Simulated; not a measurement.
# Rb2PtCl6, PBE: a self-consistent calculation at fixed positions

Program: an electronic-structure code (development build), plane waves with its own PAW datasets. The cell is strained, with displaced atoms. It was generated, and needn't be a real material.

## Input

Lengths are in Å, energies in eV and positions fractional. Keys for the starting density, mixing and convergence are left out.

```yaml
crystal:
  lattice:
    - [-0.059069, 5.041882, 5.022066]
    - [4.975363, 0.011307, 4.95169]
    - [5.015651, 5.011795, -0.028982]
  atoms:
    - { symbol: Rb, position: [0.208432, 0.236701, 0.261111] }
    - { symbol: Rb, position: [0.746688, 0.756051, 0.75191] }
    - { symbol: Pt, position: [0.00526, 0.032678, 0.996451] }
    - { symbol: Cl, position: [0.729269, 0.2026, 0.263774] }
    - { symbol: Cl, position: [0.215177, 0.784476, 0.233528] }
    - { symbol: Cl, position: [0.257223, 0.766725, 0.722118] }
    - { symbol: Cl, position: [0.766596, 0.264083, 0.741196] }
    - { symbol: Cl, position: [0.20893, 0.235574, 0.766577] }
    - { symbol: Cl, position: [0.738922, 0.78261, 0.227136] }
kpoints:
  mp_grid: { grid: [3, 3, 3], shift: [0.5, 0.5, 0.5] }
magnetization:
  spin_polarized: false
scf:
  occupations: { method: fermi_dirac }
  lower_state_search: "off"
hamiltonian:
  pseudopotentials: { kind: paw }
  xc: pbe
basis:
  ecutwfc: 420
```

## Result

- Free energy: -25543.9923 eV per cell, -2838.2214 eV per atom (its zero depends on the PAW datasets)
- Energy extrapolated to zero smearing: -25543.9903 eV per cell
- Valence electrons: 78
- k-points at the start of the run: 14
- Spin: not polarised

Electrons near each atom are the smooth valence density's integral over a sphere (radii in Å: Rb 1.40, Pt 1.40, Cl 1.28). The spheres may overlap, only waves up to 11 Å⁻¹ are summed, and the values aren't ionic charges.

| Atom | Electrons |
|---|---|
| Rb 1 | 7.45 |
| Rb 2 | 7.44 |
| Pt 3 | 17.25 |
| Cl 4 | 6.25 |
| Cl 5 | 6.27 |
| Cl 6 | 6.11 |
| Cl 7 | 6.16 |
| Cl 8 | 6.53 |
| Cl 9 | 6.15 |

Long-wave Fourier components of the smooth valence density, as its integral over the cell times exp(-iG·r), in electrons:

| h k l | d, Å | Re | Im |
|---|---|---|---|
| 1 0 0 | 5.853 | 19.0 | 0.04 |
| 0 0 1 | 5.807 | 15.2 | 0.37 |
| 1 1 1 | 5.762 | 17.4 | -2.81 |
| 0 1 0 | 5.745 | 20.6 | -2.95 |
| 0 1 1 | 5.024 | 12.4 | -5.21 |
| 1 0 1 | 5.021 | 12.7 | 0.02 |
| 1 1 0 | 5.000 | 12.2 | -6.30 |
| 1 0 -1 | 3.580 | 13.7 | -0.27 |
| 1 -1 0 | 3.558 | 13.6 | 3.86 |
| 2 1 1 | 3.558 | 12.9 | -1.43 |
| 1 1 2 | 3.545 | 13.4 | -2.80 |
| 0 1 -1 | 3.529 | 13.2 | 0.88 |
| 1 2 1 | 3.510 | 13.1 | -7.71 |
| 1 -1 -1 | 3.050 | 12.1 | 1.78 |

This state isn't known to be the ground state.
